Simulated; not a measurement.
# YBe, r2SCAN: a self-consistent calculation at fixed positions

Program: an electronic-structure code (development build), plane waves with its own PAW datasets. The cell is a known structure type with other elements put in, at an estimated volume. It was generated, and needn't be a real material.

## Input

Lengths are in Å, energies in eV and positions fractional. Keys for the starting density, mixing and convergence are left out.

```yaml
crystal:
  lattice:
    - [0.0, 2.428394, 2.428394]
    - [2.428394, 0.0, 2.428394]
    - [2.428394, 2.428394, 0.0]
  atoms:
    - { symbol: "Y", position: [0.0, 0.0, 0.0] }
    - { symbol: Be, position: [0.5, 0.5, 0.5] }
kpoints:
  mp_grid: { grid: [6, 6, 6], shift: [0.0, 0.0, 0.0] }
magnetization:
  spin_polarized: false
scf:
  occupations: { method: gaussian, width: 0.0468 }
  lower_state_search: "off"
hamiltonian:
  pseudopotentials: { kind: paw }
  xc: r2scan
basis:
  ecutwfc: 500
```

## Result

- Free energy: -3949.6832 eV per cell, -1974.8416 eV per atom (its zero depends on the PAW datasets)
- Energy extrapolated to zero smearing: -3949.6810 eV per cell
- Valence electrons: 13
- k-points at the start of the run: 16
- Spin: not polarised

Electrons near each atom are the smooth valence density's integral over a sphere (radii in Å: Y 1.40, Be 1.31). The spheres may overlap, only waves up to 11 Å⁻¹ are summed, and the values aren't ionic charges.

| Atom | Electrons |
|---|---|
| Y 1 | 9.42 |
| Be 2 | 2.31 |

Long-wave Fourier components of the smooth valence density, as its integral over the cell times exp(-iG·r), in electrons:

| h k l | d, Å | Re | Im |
|---|---|---|---|
| 0 0 1 | 2.804 | 4.41 | 0.00 |
| 0 1 0 | 2.804 | 4.41 | 0.00 |
| 1 0 0 | 2.804 | 4.41 | 0.00 |
| 1 1 1 | 2.804 | 4.41 | 0.00 |
| 0 1 1 | 2.428 | 4.19 | 0.00 |
| 1 0 1 | 2.428 | 4.19 | 0.00 |
| 1 1 0 | 2.428 | 4.19 | 0.00 |
| 0 1 -1 | 1.717 | 1.96 | 0.00 |
| 1 0 -1 | 1.717 | 1.96 | 0.00 |
| 1 1 2 | 1.717 | 1.96 | 0.00 |
| 1 -1 0 | 1.717 | 1.96 | 0.00 |
| 1 2 1 | 1.717 | 1.96 | 0.00 |
| 2 1 1 | 1.717 | 1.96 | 0.00 |
| 0 1 2 | 1.464 | 1.21 | 0.00 |

This state isn't known to be the ground state.
